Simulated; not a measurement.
# YHg3, r2SCAN: a self-consistent calculation at fixed positions

Program: an electronic-structure code (development build), plane waves with its own PAW datasets. The cell is a known structure type with other elements put in, at an estimated volume. It was generated, and needn't be a real material.

## Input

Lengths are in Å, energies in eV and positions fractional. Keys for the starting density, mixing and convergence are left out.

```yaml
crystal:
  lattice:
    - [4.655051, 0.0, 0.0]
    - [0.0, 4.655051, 0.0]
    - [0.0, 0.0, 4.655051]
  atoms:
    - { symbol: "Y", position: [0.0, 0.0, 0.0] }
    - { symbol: Hg, position: [0.0, 0.5, 0.5] }
    - { symbol: Hg, position: [0.5, 0.0, 0.5] }
    - { symbol: Hg, position: [0.5, 0.5, 0.0] }
kpoints:
  mp_grid: { grid: [4, 4, 4], shift: [0.5, 0.5, 0.5] }
magnetization:
  spin_polarized: false
scf:
  occupations: { method: fermi_dirac, width: 0.0775 }
  lower_state_search: "off"
hamiltonian:
  pseudopotentials: { kind: paw }
  xc: r2scan
basis:
  ecutwfc: 500
```

## Result

- Free energy: -45344.8225 eV per cell, -11336.2056 eV per atom (its zero depends on the PAW datasets)
- Energy extrapolated to zero smearing: -45344.7925 eV per cell
- Valence electrons: 71
- k-points at the start of the run: 4
- Spin: not polarised

Electrons near each atom are the smooth valence density's integral over a sphere (radii in Å: Y 1.40, Hg 1.40). The spheres may overlap, only waves up to 11 Å⁻¹ are summed, and the values aren't ionic charges.

| Atom | Electrons |
|---|---|
| Y 1 | 8.70 |
| Hg 2 | 18.60 |
| Hg 3 | 18.60 |
| Hg 4 | 18.60 |

Long-wave Fourier components of the smooth valence density, as the integral over the cell of the density times exp(-iG·r), in electrons:

| h k l | d, Å | Re | Im |
|---|---|---|---|
| 0 0 1 | 4.655 | -8.66 | 0.00 |
| 0 1 0 | 4.655 | -8.66 | 0.00 |
| 1 0 0 | 4.655 | -8.66 | 0.00 |
| 0 1 1 | 3.292 | -7.80 | 0.00 |
| 0 1 -1 | 3.292 | -7.80 | 0.00 |
| 1 0 1 | 3.292 | -7.80 | 0.00 |
| 1 0 -1 | 3.292 | -7.80 | 0.00 |
| 1 1 0 | 3.292 | -7.80 | 0.00 |
| 1 -1 0 | 3.292 | -7.80 | 0.00 |
| 1 1 1 | 2.688 | 38.4 | 0.00 |
| 1 1 -1 | 2.688 | 38.4 | 0.00 |
| 1 -1 1 | 2.688 | 38.4 | 0.00 |
| 1 -1 -1 | 2.688 | 38.4 | 0.00 |
| 0 0 2 | 2.328 | 32.5 | 0.00 |

This state isn't known to be the ground state.
